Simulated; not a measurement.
# P2Si2Cu2Se2, r2SCAN: a self-consistent calculation at fixed positions

Program: an electronic-structure code (development build), plane waves with its own PAW datasets. The cell is disordered. It was generated, and needn't be a real material.

## Input

Lengths are in Å, energies in eV and positions fractional. Keys for the starting density, mixing and convergence are left out.

```yaml
crystal:
  lattice:
    - [5.453799, -0.779779, -0.168223]
    - [1.044343, 4.650405, -0.724338]
    - [-0.656976, 0.148524, 5.102804]
  atoms:
    - { symbol: P, position: [0.420131, 0.614668, 0.583736] }
    - { symbol: P, position: [0.506636, 0.050344, 0.90331] }
    - { symbol: Si, position: [0.961217, 0.616262, 0.616695] }
    - { symbol: Si, position: [0.324276, 0.523341, 0.055384] }
    - { symbol: Cu, position: [0.808834, 0.481378, 0.105008] }
    - { symbol: Cu, position: [0.06189, 0.970268, 0.240042] }
    - { symbol: Se, position: [0.611878, 0.980813, 0.387944] }
    - { symbol: Se, position: [0.048507, 0.131037, 0.760101] }
kpoints:
  mp_grid: { grid: [4, 4, 4], shift: [0.5, 0.5, 0.0] }
magnetization:
  spin_polarized: false
scf:
  occupations: { method: fermi_dirac }
  lower_state_search: "off"
hamiltonian:
  pseudopotentials: { kind: paw }
  xc: r2scan
basis:
  ecutwfc: 500
```

## Result

- Free energy: -27009.7206 eV per cell, -3376.2151 eV per atom (its zero depends on the PAW datasets)
- Energy extrapolated to zero smearing: -27009.6649 eV per cell
- Valence electrons: 88
- k-points at the start of the run: 32
- Spin: not polarised

Electrons near each atom are the smooth valence density's integral over a sphere (radii in Å: P 1.39, Si 1.40, Cu 1.40, Se 1.40). The spheres may overlap, only waves up to 11 Å⁻¹ are summed, and the values aren't ionic charges.

| Atom | Electrons |
|---|---|
| P 1 | 4.42 |
| P 2 | 4.45 |
| Si 3 | 3.18 |
| Si 4 | 3.19 |
| Cu 5 | 18.32 |
| Cu 6 | 18.29 |
| Se 7 | 15.03 |
| Se 8 | 15.19 |

Long-wave Fourier components of the smooth valence density, as its integral over the cell times exp(-iG·r), in electrons:

| h k l | d, Å | Re | Im |
|---|---|---|---|
| 1 0 0 | 5.430 | 19.5 | 11.1 |
| 0 0 1 | 5.032 | 5.32 | -18.2 |
| 0 1 0 | 4.759 | 18.8 | -3.98 |
| 1 0 -1 | 4.004 | -0.56 | 5.98 |
| 0 1 -1 | 3.723 | -27.8 | -0.32 |
| 1 1 0 | 3.690 | 6.22 | -20.2 |
| 1 -1 0 | 3.477 | 6.14 | -5.93 |
| 1 0 1 | 3.442 | 22.3 | 2.72 |
| 1 1 -1 | 3.326 | 1.58 | -13.3 |
| 0 1 1 | 3.242 | -6.41 | -9.89 |
| 1 -1 1 | 2.866 | -15.0 | -11.3 |
| 1 -1 -1 | 2.855 | 15.9 | -21.1 |
| 1 1 1 | 2.717 | 5.19 | -16.9 |
| 2 0 0 | 2.715 | 11.9 | -14.3 |

This state isn't known to be the ground state.
